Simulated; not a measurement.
# Ru6S8, a composed functional: a self-consistent calculation at fixed positions

Program: an electronic-structure code (development build), plane waves with its own PAW datasets. The cell is a known structure type with other elements put in, then strained and with its atoms displaced. It was generated, and needn't be a real material.

## Input

Lengths are in Å, energies in eV and positions fractional. Keys for the starting density, mixing and convergence are left out.

```yaml
crystal:
  lattice:
    - [-4.13162, 4.17128, 4.163798]
    - [4.03547, -4.17082, 4.067188]
    - [4.110205, 4.149405, -4.163338]
  atoms:
    - { symbol: Ru, position: [0.261284, 0.572326, 0.293122] }
    - { symbol: Ru, position: [0.744636, 0.947743, 0.183364] }
    - { symbol: Ru, position: [0.277138, 0.211796, 0.504794] }
    - { symbol: Ru, position: [0.207512, 0.759329, 0.934775] }
    - { symbol: Ru, position: [0.548312, 0.298773, 0.255279] }
    - { symbol: Ru, position: [0.938153, 0.201117, 0.76795] }
    - { symbol: S, position: [0.521955, 0.530098, 0.533811] }
    - { symbol: S, position: [0.464834, 0.979459, 0.937781] }
    - { symbol: S, position: [0.955542, 0.505163, 0.02336] }
    - { symbol: S, position: [0.01849, 0.972486, 0.535562] }
    - { symbol: S, position: [0.022456, 0.028014, 0.023404] }
    - { symbol: S, position: [0.503219, 0.984557, 0.493844] }
    - { symbol: S, position: [0.472998, 0.494596, 0.002195] }
    - { symbol: S, position: [0.011744, 0.502491, 0.49612] }
kpoints:
  mp_grid: { grid: [3, 3, 3], shift: [0.0, 0.5, 0.5] }
magnetization:
  spin_polarized: false
scf:
  occupations: { method: fermi_dirac, width: 0.1197 }
  lower_state_search: "off"
hamiltonian:
  pseudopotentials: { kind: paw }
  xc: { exchange: r2scan, correlation: pbe }
basis:
  ecutwfc: 500
```

## Result

- Free energy: -42582.8194 eV per cell, -3041.6300 eV per atom (its zero depends on the PAW datasets)
- Energy extrapolated to zero smearing: -42582.4369 eV per cell
- Valence electrons: 144
- k-points at the start of the run: 14
- Spin: not polarised

Electrons near each atom are the smooth valence density's integral over a sphere (radii in Å: Ru 1.40, S 1.32). The spheres may overlap, only waves up to 11 Å⁻¹ are summed, and the values aren't ionic charges.

| Atom | Electrons |
|---|---|
| Ru 1 | 15.19 |
| Ru 2 | 14.79 |
| Ru 3 | 15.06 |
| Ru 4 | 15.27 |
| Ru 5 | 15.01 |
| Ru 6 | 15.06 |
| S 7 | 5.71 |
| S 8 | 6.01 |
| S 9 | 5.67 |
| S 10 | 5.56 |
| S 11 | 5.16 |
| S 12 | 5.21 |
| S 13 | 5.08 |
| S 14 | 5.11 |

Long-wave Fourier components of the smooth valence density, as its integral over the cell times exp(-iG·r), in electrons:

| h k l | d, Å | Re | Im |
|---|---|---|---|
| 1 0 -1 | 5.858 | 3.36 | -15.4 |
| 1 0 0 | 5.851 | -0.59 | -18.8 |
| 0 1 -1 | 5.851 | 2.18 | 12.0 |
| 1 -1 0 | 5.835 | -2.59 | 14.5 |
| 0 0 1 | 5.805 | 1.64 | -17.8 |
| 0 1 0 | 5.722 | 4.55 | -13.2 |
| 1 -1 1 | 4.160 | -19.1 | 0.36 |
| 1 1 -1 | 4.115 | -18.0 | -1.70 |
| 1 -1 -1 | 4.072 | -17.3 | 7.74 |
| 2 -1 0 | 3.398 | -13.4 | 22.6 |
| 2 0 -1 | 3.390 | 10.3 | -18.9 |
| 0 1 -2 | 3.386 | 8.70 | 21.0 |
| 1 1 -2 | 3.384 | -20.2 | -27.7 |
| 2 -1 -1 | 3.375 | -9.25 | 26.5 |

This state isn't known to be the ground state.
